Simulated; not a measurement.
# Tl3La3Mg3, r2SCAN: a self-consistent calculation at fixed positions

Program: an electronic-structure code (development build), plane waves with its own PAW datasets. The cell is a known structure type with other elements put in, at an estimated volume. It was generated, and needn't be a real material.

## Input

Lengths are in Å, energies in eV and positions fractional. Keys for the starting density, mixing and convergence are left out.

```yaml
crystal:
  lattice:
    - [3.802563, 6.58623, 0.0]
    - [-3.802563, 6.58623, 0.0]
    - [0.0, 0.0, 4.660602]
  atoms:
    - { symbol: Tl, position: [0.3333, 0.3334, 0.5] }
    - { symbol: Tl, position: [0.6667, 0.6666, 0.5] }
    - { symbol: Tl, position: [0.0, 0.0, 0.0] }
    - { symbol: La, position: [0.57295, 0.42705, 0.0] }
    - { symbol: La, position: [0.42705, 0.0, 0.0] }
    - { symbol: La, position: [0.0, 0.57295, 0.0] }
    - { symbol: Mg, position: [0.2437, 0.7563, 0.5] }
    - { symbol: Mg, position: [0.7563, 0.0, 0.5] }
    - { symbol: Mg, position: [0.0, 0.2437, 0.5] }
kpoints:
  mp_grid: { grid: [3, 3, 4], shift: [0.0, 0.0, 0.0] }
magnetization:
  spin_polarized: false
scf:
  occupations: { method: gaussian, width: 0.0256 }
  lower_state_search: "off"
hamiltonian:
  pseudopotentials: { kind: paw }
  xc: r2scan
basis:
  ecutwfc: 500
```

## Result

- Free energy: -58952.8537 eV per cell, -6550.3171 eV per atom (its zero depends on the PAW datasets)
- Energy extrapolated to zero smearing: -58952.8523 eV per cell
- Valence electrons: 102
- k-points at the start of the run: 12
- Spin: not polarised

Electrons near each atom are the smooth valence density's integral over a sphere (radii in Å: Tl 1.40, La 1.40, Mg 1.40). The spheres may overlap, only waves up to 11 Å⁻¹ are summed, and the values aren't ionic charges.

| Atom | Electrons |
|---|---|
| Tl 1 | 11.60 |
| Tl 2 | 11.60 |
| Tl 3 | 11.53 |
| La 4 | 8.22 |
| La 5 | 8.21 |
| La 6 | 8.22 |
| Mg 7 | 8.96 |
| Mg 8 | 8.96 |
| Mg 9 | 8.96 |

Long-wave Fourier components of the smooth valence density, as its integral over the cell times exp(-iG·r), in electrons:

| h k l | d, Å | Re | Im |
|---|---|---|---|
| 0 1 0 | 6.586 | 2.87 | 0.00 |
| 1 0 0 | 6.586 | 2.88 | 0.00 |
| 1 1 0 | 6.586 | 2.88 | 0.00 |
| 0 0 1 | 4.661 | -14.4 | 0.00 |
| 0 1 1 | 3.804 | 4.49 | 0.00 |
| 0 1 -1 | 3.804 | 4.49 | 0.00 |
| 1 0 1 | 3.804 | 4.48 | 0.00 |
| 1 0 -1 | 3.804 | 4.48 | 0.00 |
| 1 1 1 | 3.804 | 4.48 | 0.00 |
| 1 1 -1 | 3.804 | 4.48 | 0.00 |
| 1 2 0 | 3.803 | 12.4 | 5.64 |
| 1 -1 0 | 3.803 | 12.4 | 5.64 |
| 2 1 0 | 3.803 | 12.4 | -5.64 |
| 0 2 0 | 3.293 | 2.73 | 0.00 |

This state isn't known to be the ground state.
